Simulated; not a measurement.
# Ca2F2Bi2S4, PBE: a self-consistent calculation at fixed positions

Program: an electronic-structure code (development build), plane waves with its own PAW datasets. The cell is a known structure type with other elements put in, at an estimated volume. It was generated, and needn't be a real material.

## Input

Lengths are in Å, energies in eV and positions fractional. Keys for the starting density, mixing and convergence are left out.

```yaml
crystal:
  lattice:
    - [3.990617, 0.0, 0.0]
    - [0.0, 3.990617, 0.0]
    - [0.0, 0.0, 13.51468]
  atoms:
    - { symbol: Ca, position: [0.25, 0.25, 0.1025] }
    - { symbol: Ca, position: [0.75, 0.75, 0.8975] }
    - { symbol: F, position: [0.75, 0.25, 0.0] }
    - { symbol: F, position: [0.25, 0.75, 0.0] }
    - { symbol: Bi, position: [0.25, 0.25, 0.6286] }
    - { symbol: Bi, position: [0.75, 0.75, 0.3714] }
    - { symbol: S, position: [0.25, 0.25, 0.379] }
    - { symbol: S, position: [0.75, 0.75, 0.621] }
    - { symbol: S, position: [0.25, 0.25, 0.811] }
    - { symbol: S, position: [0.75, 0.75, 0.189] }
kpoints:
  mp_grid: { grid: [5, 5, 2], shift: [0.0, 0.0, 0.5] }
magnetization:
  spin_polarized: false
scf:
  occupations: { method: fermi_dirac }
  lower_state_search: "off"
hamiltonian:
  pseudopotentials: { kind: paw }
  xc: pbe
basis:
  ecutwfc: 420
```

## Result

- Free energy: -33663.6453 eV per cell, -3366.3645 eV per atom (its zero depends on the PAW datasets)
- Energy extrapolated to zero smearing: -33663.6448 eV per cell
- Valence electrons: 88
- k-points at the start of the run: 6
- Spin: not polarised

Electrons near each atom are the smooth valence density's integral over a sphere (radii in Å: Ca 1.40, F 0.96, Bi 1.40, S 1.32). The spheres may overlap, only waves up to 11 Å⁻¹ are summed, and the values aren't ionic charges.

| Atom | Electrons |
|---|---|
| Ca 1 | 8.36 |
| Ca 2 | 8.36 |
| F 3 | 6.71 |
| F 4 | 6.71 |
| Bi 5 | 12.71 |
| Bi 6 | 12.71 |
| S 7 | 5.28 |
| S 8 | 5.28 |
| S 9 | 5.35 |
| S 10 | 5.35 |

Long-wave Fourier components of the smooth valence density, as its integral over the cell times exp(-iG·r), in electrons:

| h k l | d, Å | Re | Im |
|---|---|---|---|
| 0 0 1 | 13.515 | 5.30 | 0.00 |
| 0 0 2 | 6.757 | 10.1 | 0.00 |
| 0 0 3 | 4.505 | 21.4 | 0.00 |
| 0 1 1 | 3.827 | 7.87 | 0.00 |
| 0 1 -1 | 3.827 | -7.87 | 0.00 |
| 1 0 1 | 3.827 | 7.87 | 0.00 |
| 1 0 -1 | 3.827 | -7.87 | 0.00 |
| 0 1 2 | 3.436 | -18.7 | 0.00 |
| 0 1 -2 | 3.436 | 18.7 | 0.00 |
| 1 0 2 | 3.436 | -18.7 | 0.00 |
| 1 0 -2 | 3.436 | 18.7 | 0.00 |
| 0 0 4 | 3.379 | -21.9 | 0.00 |
| 0 1 3 | 2.987 | -6.36 | 0.00 |
| 0 1 -3 | 2.987 | 6.36 | 0.00 |

This state isn't known to be the ground state.
